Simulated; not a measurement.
# O3AgN, HSE06: a self-consistent calculation at fixed positions

Program: an electronic-structure code (development build), plane waves with its own PAW datasets. The cell is strained, with displaced atoms. It was generated, and needn't be a real material.

## Input

Lengths are in Å, energies in eV and positions fractional. Keys for the starting density, mixing and convergence are left out.

```yaml
crystal:
  lattice:
    - [2.595924, 1.487727, 2.800188]
    - [-2.656036, 1.525529, 2.835336]
    - [0.002682, -3.020852, 2.821794]
  atoms:
    - { symbol: O, position: [0.554399, 0.155849, 0.55603] }
    - { symbol: O, position: [0.560169, 0.563885, 0.153442] }
    - { symbol: O, position: [0.156205, 0.560461, 0.545285] }
    - { symbol: Ag, position: [0.996259, 0.010543, 0.995502] }
    - { symbol: "N", position: [0.419494, 0.427453, 0.430749] }
kpoints:
  mp_grid: { grid: [3, 3, 3], shift: [0, 0, 0] }
magnetization:
  spin_polarized: false
scf:
  occupations: { method: methfessel_paxton, width: 0.0147 }
hamiltonian:
  pseudopotentials: { kind: paw }
  xc: hse06
basis:
  ecutwfc: 420
```

## Result

The hybrid ran on the mesh above. Its free energy and density were then corrected to a 5×5×5 mesh, by adding the change that a PBE run showed between the two meshes.

- Free energy: -9672.5941 eV per cell, -1934.5188 eV per atom (its zero depends on the PAW datasets)
- Valence electrons: 42
- k-points at the start of the run: 14
- Spin: not polarised

Electrons near each atom are the smooth valence density's integral over a sphere (radii in Å: O 0.95, Ag 1.40, N 1.02). The spheres may overlap, only waves up to 11 Å⁻¹ are summed, and the values aren't ionic charges.

| Atom | Electrons |
|---|---|
| O 1 | 6.07 |
| O 2 | 6.01 |
| O 3 | 6.20 |
| Ag 4 | 17.71 |
| N 5 | 7.19 |

Long-wave Fourier components of the smooth valence density, as its integral over the cell times exp(-iG·r), in electrons:

| h k l | d, Å | Re | Im |
|---|---|---|---|
| 0 1 0 | 4.040 | 5.13 | -2.88 |
| 0 0 1 | 3.994 | 4.96 | -2.06 |
| 1 0 0 | 3.962 | 5.06 | -1.95 |
| 0 1 1 | 3.106 | 16.4 | 7.84 |
| 1 0 1 | 3.087 | 15.8 | 8.86 |
| 1 1 0 | 3.087 | 15.8 | 7.43 |
| 1 1 1 | 2.819 | 10.2 | -15.6 |
| 0 1 -1 | 2.633 | 11.2 | -1.20 |
| 1 -1 0 | 2.626 | 11.3 | 1.12 |
| 1 0 -1 | 2.600 | 11.3 | 0.51 |
| 1 -1 1 | 2.200 | 15.2 | -4.25 |
| 1 -1 -1 | 2.188 | 14.6 | 5.91 |
| 1 1 -1 | 2.186 | 14.6 | -6.82 |
| 0 2 0 | 2.020 | 12.9 | -6.80 |

This state isn't known to be the ground state.
